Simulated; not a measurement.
# Co8B2Nd2, r2SCAN: a self-consistent calculation at fixed positions

Program: an electronic-structure code (development build), plane waves with its own PAW datasets. The cell is a crystal's, with a point defect. It was generated, and needn't be a real material.

## Input

Lengths are in Å, energies in eV and positions fractional. Keys for the starting density, mixing and convergence are left out.

```yaml
crystal:
  lattice:
    - [2.687419, 4.352505, 0.072323]
    - [-2.528664, 4.260848, 0.020795]
    - [0.069361, 0.072369, 7.088124]
  atoms:
    - { symbol: Co, position: [0.325221, 0.307216, 0.005406] }
    - { symbol: Co, position: [0.676604, 0.649448, 0.971173] }
    - { symbol: B, position: [0.351062, 0.305115, 0.493792] }
    - { symbol: Co, position: [0.654429, 0.650907, 0.497128] }
    - { symbol: Co, position: [0.495868, 0.514712, 0.282988] }
    - { symbol: Co, position: [0.474913, 0.001552, 0.290568] }
    - { symbol: Co, position: [0.995231, 0.545002, 0.276963] }
    - { symbol: B, position: [0.969788, 0.519154, 0.68952] }
    - { symbol: Co, position: [0.490465, 0.997077, 0.72676] }
    - { symbol: Co, position: [0.470105, 0.516168, 0.717039] }
    - { symbol: Nd, position: [0.03671, 0.98851, 0.007281] }
    - { symbol: Nd, position: [0.020872, 0.960196, 0.512593] }
kpoints:
  mp_grid: { grid: [4, 4, 3], shift: [0.5, 0.0, 0.5] }
magnetization:
  spin_polarized: false
scf:
  occupations: { method: fermi_dirac }
  lower_state_search: standard
hamiltonian:
  pseudopotentials: { kind: paw }
  xc: r2scan
basis:
  ecutwfc: 500
```

## Result

- Free energy: -56045.7804 eV per cell, -4670.4817 eV per atom (its zero depends on the PAW datasets)
- Energy extrapolated to zero smearing: -56045.2532 eV per cell
- Valence electrons: 170
- k-points at the start of the run: 24
- Spin: not polarised

Electrons near each atom are the smooth valence density's integral over a sphere (radii in Å: Co 1.39, B 1.15, Nd 1.40). The spheres may overlap, only waves up to 11 Å⁻¹ are summed, and the values aren't ionic charges.

| Atom | Electrons |
|---|---|
| Co 1 | 16.72 |
| Co 2 | 16.69 |
| B 3 | 2.91 |
| Co 4 | 18.15 |
| Co 5 | 17.30 |
| Co 6 | 17.22 |
| Co 7 | 16.99 |
| B 8 | 2.55 |
| Co 9 | 17.06 |
| Co 10 | 17.20 |
| Nd 11 | 11.59 |
| Nd 12 | 11.68 |

Long-wave Fourier components of the smooth valence density, as its integral over the cell times exp(-iG·r), in electrons:

| h k l | d, Å | Re | Im |
|---|---|---|---|
| 0 0 1 | 7.086 | -3.45 | -10.7 |
| 1 0 0 | 4.531 | -45.7 | 1.50 |
| 0 1 0 | 4.390 | -20.4 | 18.5 |
| 1 1 0 | 4.304 | -20.2 | -14.0 |
| 1 0 1 | 3.866 | 3.02 | -22.8 |
| 1 0 -1 | 3.771 | 6.09 | 2.85 |
| 0 1 -1 | 3.741 | -1.59 | -25.3 |
| 0 1 1 | 3.723 | -0.32 | -3.40 |
| 1 1 1 | 3.712 | -4.40 | 18.2 |
| 1 1 -1 | 3.646 | -10.0 | -3.27 |
| 0 0 2 | 3.543 | -6.56 | 8.67 |
| 1 0 2 | 2.829 | 20.3 | 7.99 |
| 0 1 -2 | 2.765 | 9.76 | 7.40 |
| 1 1 2 | 2.763 | 10.2 | -20.8 |

This state isn't known to be the ground state.
